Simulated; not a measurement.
# Hg2Pr2Cs2Se6, PBEsol: a self-consistent calculation at fixed positions

Program: an electronic-structure code (development build), plane waves with its own PAW datasets. The cell is a slab in vacuum. It was generated, and needn't be a real material.

## Input

Lengths are in Å, energies in eV and positions fractional. Keys for the starting density, mixing and convergence are left out.

```yaml
crystal:
  lattice:
    - [8.236071, 0.0, 0.0]
    - [1.15241, -4.228417, 0.0]
    - [0.0, 0.0, 26.14771938]
  atoms:
    - { symbol: Hg, position: [0.076073, 0.451864, 0.45993151] }
    - { symbol: Hg, position: [0.946117, 0.553888, 0.6650115] }
    - { symbol: Pr, position: [0.011391, 0.006983, 0.55757475] }
    - { symbol: Pr, position: [0.001134, 0.010704, 0.35102956] }
    - { symbol: Cs, position: [0.557541, 0.71513, 0.44814507] }
    - { symbol: Cs, position: [0.539076, 0.219141, 0.67287681] }
    - { symbol: Se, position: [0.240275, 0.370562, 0.54542112] }
    - { symbol: Se, position: [0.781415, 0.604885, 0.32507615] }
    - { symbol: Se, position: [0.784476, 0.617168, 0.58317339] }
    - { symbol: Se, position: [0.250846, 0.390247, 0.36520806] }
    - { symbol: Se, position: [0.886187, 0.068102, 0.45368396] }
    - { symbol: Se, position: [0.137478, 0.962454, 0.67492385] }
kpoints:
  mp_grid: { grid: [3, 4, 1], shift: [0.0, 0.0, 0.0] }
magnetization:
  spin_polarized: false
scf:
  occupations: { method: fermi_dirac, width: 0.0743 }
  lower_state_search: "off"
hamiltonian:
  pseudopotentials: { kind: paw }
  xc: pbesol
efield:
  axis: 3
  dipole_correction: true
  amplitude: -0.299
basis:
  ecutwfc: 420
```

## Result

- Free energy: -84746.6029 eV per cell, -7062.2169 eV per atom (its zero depends on the PAW datasets)
- Energy extrapolated to zero smearing: -84746.2509 eV per cell
- Valence electrons: 180
- k-points at the start of the run: 7
- Spin: not polarised

Electrons near each atom are the smooth valence density's integral over a sphere (radii in Å: Hg 1.40, Pr 1.40, Cs 1.40, Se 1.40). The spheres may overlap, only waves up to 11 Å⁻¹ are summed, and the values aren't ionic charges.

| Atom | Electrons |
|---|---|
| Hg 1 | 18.65 |
| Hg 2 | 18.65 |
| Pr 3 | 10.42 |
| Pr 4 | 10.36 |
| Cs 5 | 6.68 |
| Cs 6 | 6.67 |
| Se 7 | 15.06 |
| Se 8 | 14.94 |
| Se 9 | 15.10 |
| Se 10 | 14.92 |
| Se 11 | 15.13 |
| Se 12 | 14.92 |

Long-wave Fourier components of the smooth valence density, as its integral over the cell times exp(-iG·r), in electrons:

| h k l | d, Å | Re | Im |
|---|---|---|---|
| 0 0 1 | 26.148 | -131 | 7.36 |
| 0 0 2 | 13.074 | 28.9 | -3.81 |
| 0 0 3 | 8.716 | 36.9 | -6.68 |
| 1 0 0 | 7.946 | 70.4 | -0.97 |
| 1 0 1 | 7.603 | -47.9 | 10.1 |
| 1 0 -1 | 7.603 | -56.0 | -3.59 |
| 1 0 2 | 6.790 | 15.2 | -12.0 |
| 1 0 -2 | 6.790 | 11.8 | -1.82 |
| 0 0 4 | 6.537 | -26.9 | 10.7 |
| 1 0 3 | 5.872 | 0.39 | 2.30 |
| 1 0 -3 | 5.872 | 22.6 | 11.4 |
| 0 0 5 | 5.229 | -18.6 | -3.28 |
| 1 0 4 | 5.048 | 1.33 | 9.68 |
| 1 0 -4 | 5.048 | -15.2 | -16.7 |

This state isn't known to be the ground state.
